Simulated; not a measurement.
# Ag3La, HSE06 with spin-orbit coupling: a self-consistent calculation at fixed positions

Program: an electronic-structure code (development build), plane waves with its own PAW datasets. The cell is a known structure type with other elements put in, at an estimated volume. It was generated, and needn't be a real material.

## Input

Lengths are in Å, energies in eV and positions fractional. Keys for the starting density, mixing and convergence are left out.

```yaml
crystal:
  lattice:
    - [4.482656, 0.0, 0.0]
    - [0.0, 4.482656, 0.0]
    - [0.0, 0.0, 4.482656]
  atoms:
    - { symbol: Ag, position: [0.0, 0.5, 0.5] }
    - { symbol: Ag, position: [0.5, 0.0, 0.5] }
    - { symbol: Ag, position: [0.5, 0.5, 0.0] }
    - { symbol: La, position: [0.0, 0.0, 0.0] }
kpoints:
  mp_grid: { grid: [2, 2, 2], shift: [0, 0, 0] }
magnetization:
  noncollinear: true
  spin_orbit: true
scf:
  occupations: { method: fermi_dirac }
hamiltonian:
  pseudopotentials: { kind: paw_fr }
  xc: hse06
basis:
  ecutwfc: 420
```

## Result

The hybrid ran on the mesh above. Its free energy and density were then corrected to a 4×4×4 mesh, by adding the change that a PBE run showed between the two meshes.

- Free energy: -29031.4719 eV per cell, -7257.8680 eV per atom (its zero depends on the PAW datasets)
- Valence electrons: 68
- k-points at the start of the run: 4
- Spin: spinor wavefunctions, with every site's spin moment under 0.01 μB

Electrons near each atom are the smooth valence density's integral over a sphere (radii in Å: Ag 1.40, La 1.40). The spheres may overlap, only waves up to 11 Å⁻¹ are summed, and the values aren't ionic charges.

| Atom | Electrons |
|---|---|
| Ag 1 | 18.09 |
| Ag 2 | 18.09 |
| Ag 3 | 18.09 |
| La 4 | 8.15 |

Long-wave Fourier components of the smooth valence density, as its integral over the cell times exp(-iG·r), in electrons:

| h k l | d, Å | Re | Im |
|---|---|---|---|
| 0 0 1 | 4.483 | -9.14 | 0.00 |
| 0 1 0 | 4.483 | -9.14 | 0.00 |
| 1 0 0 | 4.483 | -9.14 | 0.00 |
| 0 1 1 | 3.170 | -8.82 | 0.00 |
| 0 1 -1 | 3.170 | -8.82 | 0.00 |
| 1 0 1 | 3.170 | -8.82 | 0.00 |
| 1 0 -1 | 3.170 | -8.82 | 0.00 |
| 1 1 0 | 3.170 | -8.82 | 0.00 |
| 1 -1 0 | 3.170 | -8.82 | 0.00 |
| 1 1 1 | 2.588 | 36.5 | 0.00 |
| 1 1 -1 | 2.588 | 36.5 | 0.00 |
| 1 -1 1 | 2.588 | 36.5 | 0.00 |
| 1 -1 -1 | 2.588 | 36.5 | 0.00 |
| 0 0 2 | 2.241 | 31.1 | 0.00 |

This state isn't known to be the ground state.
